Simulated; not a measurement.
# Pt3Al6, r2SCAN: a self-consistent calculation at fixed positions

Program: an electronic-structure code (development build), plane waves with its own PAW datasets. The cell is a slab in vacuum. It was generated, and needn't be a real material.

## Input

Lengths are in Å, energies in eV and positions fractional. Keys for the starting density, mixing and convergence are left out.

```yaml
crystal:
  lattice:
    - [4.226131, 0.0, 0.0]
    - [1.984375, -3.620365, 0.0]
    - [0.0, 0.0, 20.12918]
  atoms:
    - { symbol: Pt, position: [0.112346, 0.20201, 0.088135] }
    - { symbol: Pt, position: [0.463235, 0.484562, 0.252241] }
    - { symbol: Pt, position: [0.794937, 0.827345, 0.43263] }
    - { symbol: Al, position: [0.494945, 0.503924, 0.127531] }
    - { symbol: Al, position: [0.83267, 0.821493, 0.307121] }
    - { symbol: Al, position: [0.119794, 0.152948, 0.484145] }
    - { symbol: Al, position: [0.85851, 0.86506, 0.038823] }
    - { symbol: Al, position: [0.167491, 0.145653, 0.213522] }
    - { symbol: Al, position: [0.498429, 0.496219, 0.386808] }
kpoints:
  mp_grid: { grid: [5, 5, 1], shift: [0.0, 0.5, 0.0] }
magnetization:
  spin_polarized: false
scf:
  occupations: { method: cold, width: 0.1614 }
  lower_state_search: "off"
hamiltonian:
  pseudopotentials: { kind: paw }
  xc: r2scan
basis:
  ecutwfc: 500
```

## Result

- Free energy: -40857.8654 eV per cell, -4539.7628 eV per atom (its zero depends on the PAW datasets)
- Energy extrapolated to zero smearing: -40857.8630 eV per cell
- Valence electrons: 72
- k-points at the start of the run: 13
- Spin: not polarised

Electrons near each atom are the smooth valence density's integral over a sphere (radii in Å: Pt 1.40, Al 1.40). The spheres may overlap, only waves up to 11 Å⁻¹ are summed, and the values aren't ionic charges.

| Atom | Electrons |
|---|---|
| Pt 1 | 17.29 |
| Pt 2 | 17.30 |
| Pt 3 | 17.20 |
| Al 4 | 2.30 |
| Al 5 | 2.13 |
| Al 6 | 1.86 |
| Al 7 | 2.02 |
| Al 8 | 2.31 |
| Al 9 | 2.16 |

Long-wave Fourier components of the smooth valence density, as its integral over the cell times exp(-iG·r), in electrons:

| h k l | d, Å | Re | Im |
|---|---|---|---|
| 0 0 1 | 20.129 | -1.95 | -44.9 |
| 0 0 2 | 10.065 | 2.72 | -2.20 |
| 0 0 3 | 6.710 | -5.99 | -18.1 |
| 0 0 4 | 5.032 | 4.51 | 1.62 |
| 0 0 5 | 4.026 | -6.89 | -30.5 |
| 1 0 0 | 3.706 | 1.11 | 1.13 |
| 1 0 1 | 3.645 | 2.94 | -11.5 |
| 1 0 -1 | 3.645 | 7.34 | -23.4 |
| 0 1 0 | 3.620 | -2.78 | -2.08 |
| 1 1 0 | 3.593 | -1.38 | 1.18 |
| 0 1 1 | 3.563 | -4.75 | -11.3 |
| 0 1 -1 | 3.563 | 0.89 | -27.7 |
| 1 1 1 | 3.537 | 5.52 | -22.6 |
| 1 1 -1 | 3.537 | 2.35 | -10.8 |

This state isn't known to be the ground state.
